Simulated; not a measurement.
# Ni2F4, a composed functional: a self-consistent calculation at fixed positions

Program: an electronic-structure code (development build), plane waves with its own PAW datasets. The cell is a known structure type with other elements put in, then strained and with its atoms displaced. It was generated, and needn't be a real material.

## Input

Lengths are in Å, energies in eV and positions fractional. Keys for the starting density, mixing and convergence are left out.

```yaml
crystal:
  lattice:
    - [4.813493, 0.053123, 0.047345]
    - [0.053123, 4.754508, 0.034083]
    - [0.032063, 0.023081, 3.274719]
  atoms:
    - { symbol: Ni, position: [0.040524, 0.960234, 0.087392] }
    - { symbol: Ni, position: [0.47597, 0.471631, 0.477782] }
    - { symbol: F, position: [0.32736, 0.305565, 0.010866] }
    - { symbol: F, position: [0.174641, 0.872082, 0.533896] }
    - { symbol: F, position: [0.706438, 0.690213, 0.081966] }
    - { symbol: F, position: [0.816377, 0.200867, 0.425777] }
kpoints:
  mp_grid: { grid: [2, 2, 4], shift: [0, 0, 0] }
magnetization:
  spin_polarized: false
scf:
  occupations: { method: fermi_dirac }
hamiltonian:
  pseudopotentials: { kind: paw }
  xc:
    exchange: pbe
    correlation: pbe
    exx: { coeff: 0.132, omega: 0.267 }
total_charge: -1
basis:
  ecutwfc: 420
```

## Result

The hybrid ran on the mesh above. Its free energy and density were then corrected to a 4×4×6 mesh, by adding the change that a PBE run showed between the two meshes.

- Free energy: -14899.5733 eV per cell, -2483.2622 eV per atom (its zero depends on the PAW datasets)
- Valence electrons: 65
- k-points at the start of the run: 12
- Spin: not polarised

Electrons near each atom are the smooth valence density's integral over a sphere (radii in Å: Ni 1.38, F 0.96). The spheres may overlap, only waves up to 11 Å⁻¹ are summed, and the values aren't ionic charges.

| Atom | Electrons |
|---|---|
| Ni 1 | 18.58 |
| Ni 2 | 17.69 |
| F 3 | 6.77 |
| F 4 | 6.89 |
| F 5 | 6.73 |
| F 6 | 6.76 |

Long-wave Fourier components of the smooth valence density, as its integral over the cell times exp(-iG·r), in electrons:

| h k l | d, Å | Re | Im |
|---|---|---|---|
| 1 0 0 | 4.812 | 0.43 | -5.60 |
| 0 1 0 | 4.753 | 1.57 | -0.48 |
| 1 1 0 | 3.419 | 30.7 | 3.04 |
| 1 -1 0 | 3.345 | 31.8 | -10.2 |
| 0 0 1 | 3.274 | -1.95 | -14.0 |
| 1 0 1 | 2.732 | 18.9 | -5.21 |
| 0 1 1 | 2.714 | 15.4 | 1.46 |
| 1 0 -1 | 2.683 | 12.3 | 3.53 |
| 0 1 -1 | 2.679 | 14.5 | 8.76 |
| 2 0 0 | 2.406 | 9.38 | -1.18 |
| 1 1 1 | 2.393 | -16.7 | -8.12 |
| 0 2 0 | 2.377 | 10.7 | 11.7 |
| 1 -1 1 | 2.344 | 9.32 | -12.6 |
| 1 1 -1 | 2.337 | -15.3 | 5.75 |

This state isn't known to be the ground state.
